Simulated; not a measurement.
# As2Sn2Ca2, r2SCAN: a self-consistent calculation at fixed positions

Program: an electronic-structure code (development build), plane waves with its own PAW datasets. The cell is a known structure type with other elements put in, at an estimated volume. It was generated, and needn't be a real material.

## Input

Lengths are in Å, energies in eV and positions fractional. Keys for the starting density, mixing and convergence are left out.

```yaml
crystal:
  lattice:
    - [-2.265428, 3.571549, 3.911455]
    - [4.530855, 0.0, 0.0]
    - [2.265428, 3.571549, -3.911455]
  atoms:
    - { symbol: As, position: [0.89909, 0.68259, 0.53391] }
    - { symbol: As, position: [0.46609, 0.68259, 0.10091] }
    - { symbol: Sn, position: [0.3206, 0.013, 0.2946] }
    - { symbol: Sn, position: [0.7054, 0.013, 0.6794] }
    - { symbol: Ca, position: [0.3058, 0.3058, 0.6942] }
    - { symbol: Ca, position: [0.8876, 0.3876, 0.1124] }
kpoints:
  mp_grid: { grid: [4, 5, 4], shift: [0.0, 0.5, 0.0] }
magnetization:
  spin_polarized: false
scf:
  occupations: { method: fermi_dirac }
  lower_state_search: "off"
hamiltonian:
  pseudopotentials: { kind: paw }
  xc: r2scan
basis:
  ecutwfc: 500
```

## Result

- Free energy: -25451.2313 eV per cell, -4241.8719 eV per atom (its zero depends on the PAW datasets)
- Energy extrapolated to zero smearing: -25451.1908 eV per cell
- Valence electrons: 78
- k-points at the start of the run: 27
- Spin: not polarised

Electrons near each atom are the smooth valence density's integral over a sphere (radii in Å: As 1.40, Sn 1.40, Ca 1.40). The spheres may overlap, only waves up to 11 Å⁻¹ are summed, and the values aren't ionic charges.

| Atom | Electrons |
|---|---|
| As 1 | 14.26 |
| As 2 | 14.26 |
| Sn 3 | 12.55 |
| Sn 4 | 12.55 |
| Ca 5 | 8.57 |
| Ca 6 | 8.53 |

Long-wave Fourier components of the smooth valence density, as its integral over the cell times exp(-iG·r), in electrons:

| h k l | d, Å | Re | Im |
|---|---|---|---|
| 0 0 1 | 5.275 | -6.94 | -3.29 |
| 1 0 0 | 5.275 | -6.94 | 3.29 |
| 0 1 0 | 3.921 | 2.66 | 9.01 |
| 1 -1 -1 | 3.921 | 2.66 | 9.02 |
| 1 0 -1 | 3.912 | -0.06 | -9.77 |
| 0 1 1 | 3.826 | -2.10 | 0.01 |
| 1 -1 0 | 3.826 | -2.10 | -0.01 |
| 1 0 1 | 3.571 | -21.6 | 0.00 |
| 0 1 -1 | 2.735 | -12.6 | -3.83 |
| 1 1 0 | 2.735 | -12.6 | -3.83 |
| 1 -1 -2 | 2.735 | -12.6 | -3.84 |
| 2 -1 -1 | 2.735 | -12.6 | -3.84 |
| 0 1 2 | 2.640 | -9.41 | 22.3 |
| 1 1 1 | 2.640 | -9.40 | -22.3 |

This state isn't known to be the ground state.
